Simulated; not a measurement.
# Fe6Ge2, HSE06: a self-consistent calculation at fixed positions

Program: an electronic-structure code (development build), plane waves with its own PAW datasets. The cell matches entry 1001144 of the Crystallography Open Database, at 1.004 times its volume per atom.

## Input

Lengths are in Å, energies in eV and positions fractional. Keys for the starting density, mixing and convergence are left out.

```yaml
crystal:
  lattice:
    - [5.176542, 0.0, 0.0]
    - [-2.588271, 4.483021, 0.0]
    - [0.0, 0.0, 4.22816]
  atoms:
    - { symbol: Fe, position: [0.839, 0.678, 0.25] }
    - { symbol: Fe, position: [0.161, 0.839, 0.75] }
    - { symbol: Fe, position: [0.322, 0.161, 0.25] }
    - { symbol: Fe, position: [0.161, 0.322, 0.75] }
    - { symbol: Fe, position: [0.839, 0.161, 0.25] }
    - { symbol: Fe, position: [0.678, 0.839, 0.75] }
    - { symbol: Ge, position: [0.3333, 0.6667, 0.25] }
    - { symbol: Ge, position: [0.6666, 0.3333, 0.75] }
kpoints:
  mp_grid: { grid: [2, 2, 3], shift: [0, 0, 0] }
magnetization:
  spin_polarized: false
scf:
  occupations: { method: fermi_dirac, width: 0.1091 }
hamiltonian:
  pseudopotentials: { kind: paw }
  xc: hse06
basis:
  ecutwfc: 420
```

## Result

The hybrid ran on the mesh above. Its free energy and density were then corrected to a 4×4×4 mesh, by adding the change that a PBE run showed between the two meshes.

- Free energy: -35453.6699 eV per cell, -4431.7087 eV per atom (its zero depends on the PAW datasets)
- Valence electrons: 124
- k-points at the start of the run: 6
- Spin: not polarised

Electrons near each atom are the smooth valence density's integral over a sphere (radii in Å: Fe 1.40, Ge 1.40). The spheres may overlap, only waves up to 11 Å⁻¹ are summed, and the values aren't ionic charges.

| Atom | Electrons |
|---|---|
| Fe 1 | 15.96 |
| Fe 2 | 15.96 |
| Fe 3 | 15.96 |
| Fe 4 | 15.96 |
| Fe 5 | 15.96 |
| Fe 6 | 15.96 |
| Ge 7 | 13.25 |
| Ge 8 | 13.25 |

Long-wave Fourier components of the smooth valence density, as its integral over the cell times exp(-iG·r), in electrons:

| h k l | d, Å | Re | Im |
|---|---|---|---|
| 0 1 0 | 4.483 | 5.50 | 0.00 |
| 1 0 0 | 4.483 | 5.50 | 0.00 |
| 1 -1 0 | 4.483 | 5.50 | 0.00 |
| 0 1 1 | 3.076 | -1.50 | 0.00 |
| 0 1 -1 | 3.076 | 1.50 | 0.00 |
| 1 0 1 | 3.076 | 1.51 | -0.01 |
| 1 0 -1 | 3.076 | -1.51 | 0.01 |
| 1 -1 1 | 3.076 | -1.51 | 0.01 |
| 1 -1 -1 | 3.076 | 1.51 | -0.01 |
| 1 1 0 | 2.588 | -3.13 | 0.01 |
| 1 -2 0 | 2.588 | -3.13 | 0.01 |
| 2 -1 0 | 2.588 | -3.13 | 0.01 |
| 0 2 0 | 2.241 | -35.6 | 0.00 |
| 2 0 0 | 2.241 | -35.6 | 0.00 |

This state isn't known to be the ground state.
